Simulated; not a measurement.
# In8Rh2Yb2, r2SCAN: a self-consistent calculation at fixed positions

Program: an electronic-structure code (development build), plane waves with its own PAW datasets. The cell is a known structure type with other elements put in, then strained and with its atoms displaced. It was generated, and needn't be a real material.

## Input

Lengths are in Å, energies in eV and positions fractional. Keys for the starting density, mixing and convergence are left out.

```yaml
crystal:
  lattice:
    - [4.444837, 0.007236, 0.042986]
    - [2.208947, -8.318833, 0.006357]
    - [-0.072685, -0.013748, -7.726125]
  atoms:
    - { symbol: In, position: [0.487059, 0.991683, 0.999198] }
    - { symbol: In, position: [0.52621, 0.013845, 0.527228] }
    - { symbol: Rh, position: [0.808165, 0.437103, 0.764775] }
    - { symbol: Rh, position: [0.227291, 0.545015, 0.242691] }
    - { symbol: In, position: [0.321574, 0.338157, 0.929214] }
    - { symbol: In, position: [0.653768, 0.652994, 0.453541] }
    - { symbol: In, position: [0.687329, 0.634367, 0.055772] }
    - { symbol: In, position: [0.336387, 0.35356, 0.545632] }
    - { symbol: Yb, position: [0.119394, 0.722251, 0.748516] }
    - { symbol: Yb, position: [0.902162, 0.243789, 0.228353] }
    - { symbol: In, position: [0.919357, 0.125942, 0.77938] }
    - { symbol: In, position: [0.019942, 0.880186, 0.27265] }
kpoints:
  mp_grid: { grid: [4, 2, 3], shift: [0.5, 0.0, 0.0] }
magnetization:
  spin_polarized: false
scf:
  occupations: { method: gaussian, width: 0.0171 }
  lower_state_search: standard
hamiltonian:
  pseudopotentials: { kind: paw }
  xc: r2scan
basis:
  ecutwfc: 500
```

## Result

- Free energy: -85341.8467 eV per cell, -7111.8206 eV per atom (its zero depends on the PAW datasets)
- Energy extrapolated to zero smearing: -85341.8459 eV per cell
- Valence electrons: 186
- k-points at the start of the run: 12
- Spin: not polarised

Electrons near each atom are the smooth valence density's integral over a sphere (radii in Å: In 1.40, Rh 1.40, Yb 1.40). The spheres may overlap, only waves up to 11 Å⁻¹ are summed, and the values aren't ionic charges.

| Atom | Electrons |
|---|---|
| In 1 | 11.48 |
| In 2 | 11.47 |
| Rh 3 | 16.35 |
| Rh 4 | 16.20 |
| In 5 | 11.62 |
| In 6 | 11.47 |
| In 7 | 11.52 |
| In 8 | 11.50 |
| Yb 9 | 21.96 |
| Yb 10 | 21.96 |
| In 11 | 11.57 |
| In 12 | 11.47 |

Long-wave Fourier components of the smooth valence density, as its integral over the cell times exp(-iG·r), in electrons:

| h k l | d, Å | Re | Im |
|---|---|---|---|
| 0 1 0 | 8.322 | -20.5 | -3.69 |
| 0 0 1 | 7.725 | 4.81 | 3.09 |
| 0 1 1 | 5.672 | -5.78 | -7.71 |
| 0 1 -1 | 5.652 | 3.80 | -2.95 |
| 1 0 0 | 4.297 | 17.2 | 1.39 |
| 1 1 0 | 4.290 | 6.35 | 4.19 |
| 0 2 0 | 4.161 | -8.23 | -7.12 |
| 0 0 2 | 3.862 | -33.6 | -0.03 |
| 1 0 -1 | 3.787 | 1.26 | 3.37 |
| 1 1 -1 | 3.779 | 8.19 | -4.57 |
| 1 0 1 | 3.725 | 8.65 | -0.05 |
| 1 1 1 | 3.723 | -8.33 | -11.5 |
| 0 2 1 | 3.669 | -4.47 | -2.58 |
| 0 2 -1 | 3.658 | 3.92 | -0.16 |

This state isn't known to be the ground state.
